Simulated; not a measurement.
# Ho2BaNiO5, PBE: a self-consistent calculation at fixed positions

Program: an electronic-structure code (development build), plane waves with its own PAW datasets. The cell is disordered. It was generated, and needn't be a real material.

## Input

Lengths are in Å, energies in eV and positions fractional. Keys for the starting density, mixing and convergence are left out.

```yaml
crystal:
  lattice:
    - [4.480121, -0.389865, -0.683543]
    - [0.99618, 4.829803, -0.202341]
    - [1.065837, -1.431569, 6.023205]
  atoms:
    - { symbol: Ho, position: [0.178245, 0.339035, 0.303766] }
    - { symbol: Ho, position: [0.229235, 0.254301, 0.785556] }
    - { symbol: Ba, position: [0.695239, 0.849015, 0.005483] }
    - { symbol: Ni, position: [0.76278, 0.115755, 0.534202] }
    - { symbol: O, position: [0.858815, 0.728392, 0.595915] }
    - { symbol: O, position: [0.275713, 0.73209, 0.602637] }
    - { symbol: O, position: [0.593901, 0.523176, 0.591031] }
    - { symbol: O, position: [0.215033, 0.665836, 0.076804] }
    - { symbol: O, position: [0.061436, 0.874837, 0.306261] }
kpoints:
  mp_grid: { grid: [4, 4, 3], shift: [0.5, 0.5, 0.5] }
magnetization:
  spin_polarized: false
scf:
  occupations: { method: fermi_dirac }
  lower_state_search: "off"
hamiltonian:
  pseudopotentials: { kind: paw }
  xc: pbe
basis:
  ecutwfc: 420
```

## Result

- Free energy: -37253.7828 eV per cell, -4139.3092 eV per atom (its zero depends on the PAW datasets)
- Energy extrapolated to zero smearing: -37253.1090 eV per cell
- Valence electrons: 100
- k-points at the start of the run: 24
- Spin: not polarised

Electrons near each atom are the smooth valence density's integral over a sphere (radii in Å: Ho 1.40, Ba 1.40, Ni 1.38, O 0.95). The spheres may overlap, only waves up to 11 Å⁻¹ are summed, and the values aren't ionic charges.

| Atom | Electrons |
|---|---|
| Ho 1 | 19.02 |
| Ho 2 | 19.05 |
| Ba 3 | 7.52 |
| Ni 4 | 17.83 |
| O 5 | 5.53 |
| O 6 | 5.50 |
| O 7 | 5.55 |
| O 8 | 5.63 |
| O 9 | 5.60 |

Long-wave Fourier components of the smooth valence density, as its integral over the cell times exp(-iG·r), in electrons:

| h k l | d, Å | Re | Im |
|---|---|---|---|
| 0 0 1 | 6.100 | -21.6 | 5.61 |
| 0 1 0 | 4.762 | 0.53 | -17.4 |
| 1 0 0 | 4.503 | 12.9 | -15.9 |
| 0 1 -1 | 4.272 | -8.00 | 4.99 |
| 1 0 1 | 3.756 | -9.72 | -23.7 |
| 1 1 0 | 3.517 | -11.3 | 15.6 |
| 1 0 -1 | 3.504 | 2.22 | -4.28 |
| 0 1 1 | 3.387 | -0.15 | 11.9 |
| 1 1 -1 | 3.213 | -18.2 | -4.91 |
| 1 -1 0 | 3.072 | 14.8 | 21.2 |
| 0 0 2 | 3.050 | -3.34 | -4.43 |
| 1 -1 1 | 2.997 | 9.52 | 0.76 |
| 1 1 1 | 2.903 | -8.67 | -7.28 |
| 0 1 -2 | 2.896 | -7.79 | 18.4 |

This state isn't known to be the ground state.
